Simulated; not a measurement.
# S4Na2Rh2, PBE with spin-orbit coupling: a self-consistent calculation at fixed positions

Program: an electronic-structure code (development build), plane waves with its own PAW datasets. The cell is a known structure type with other elements put in, at an estimated volume. It was generated, and needn't be a real material.

## Input

Lengths are in Å, energies in eV and positions fractional. Keys for the starting density, mixing and convergence are left out.

```yaml
crystal:
  lattice:
    - [0.0, 0.0, 5.505837]
    - [6.372497, 0.0, 0.0]
    - [3.186249, 5.521131, -2.752919]
  atoms:
    - { symbol: S, position: [0.865, 0.085, 0.23] }
    - { symbol: S, position: [0.635, 0.915, 0.77] }
    - { symbol: S, position: [0.135, 0.315, 0.77] }
    - { symbol: S, position: [0.365, 0.685, 0.23] }
    - { symbol: Na, position: [0.28, 0.72, 0.56] }
    - { symbol: Na, position: [0.72, 0.28, 0.44] }
    - { symbol: Rh, position: [0.0, 0.0, 0.0], spin: 1, spin_axis: [0.45888, 0.79514, -0.39647] }
    - { symbol: Rh, position: [0.5, 0.0, 0.0], spin: 1, spin_axis: [0.45888, 0.79514, -0.39647] }
kpoints:
  mp_grid: { grid: [4, 3, 3], shift: [0.5, 0.0, 0.5] }
magnetization:
  noncollinear: true
  spin_orbit: true
scf:
  occupations: { method: fermi_dirac }
hamiltonian:
  pseudopotentials: { kind: paw_fr }
  xc: pbe
basis:
  ecutwfc: 420
```

## Result

- Free energy: -19393.9789 eV per cell, -2424.2474 eV per atom (its zero depends on the PAW datasets)
- Energy extrapolated to zero smearing: -19393.9089 eV per cell
- Valence electrons: 76
- k-points at the start of the run: 36
- Spin: spinor wavefunctions, with every site's spin moment under 0.01 μB

Electrons near each atom are the smooth valence density's integral over a sphere (radii in Å: S 1.32, Na 1.40, Rh 1.40). The spheres may overlap, only waves up to 11 Å⁻¹ are summed, and the values aren't ionic charges.

| Atom | Electrons |
|---|---|
| S 1 | 5.47 |
| S 2 | 5.47 |
| S 3 | 5.47 |
| S 4 | 5.47 |
| Na 5 | 8.41 |
| Na 6 | 8.41 |
| Rh 7 | 16.58 |
| Rh 8 | 16.56 |

Long-wave Fourier components of the smooth valence density, as its integral over the cell times exp(-iG·r), in electrons:

| h k l | d, Å | Re | Im |
|---|---|---|---|
| 0 0 1 | 5.521 | 16.8 | 0.00 |
| 0 1 1 | 5.519 | 30.5 | 0.00 |
| 0 1 0 | 5.519 | 30.5 | 0.00 |
| 1 0 -1 | 4.927 | -2.85 | 0.00 |
| 1 0 0 | 4.927 | -2.85 | 0.00 |
| 1 1 0 | 4.166 | 14.8 | 0.00 |
| 1 -1 -1 | 4.166 | 14.8 | 0.00 |
| 1 -1 -2 | 3.326 | -12.9 | -11.6 |
| 1 1 -1 | 3.326 | -12.9 | 11.6 |
| 1 1 1 | 3.326 | -12.9 | -11.6 |
| 1 -1 0 | 3.326 | -12.9 | 11.6 |
| 0 1 2 | 3.187 | 27.2 | 0.00 |
| 0 1 -1 | 3.187 | 27.2 | 0.00 |
| 0 2 1 | 3.186 | 26.7 | 0.00 |

This state isn't known to be the ground state.
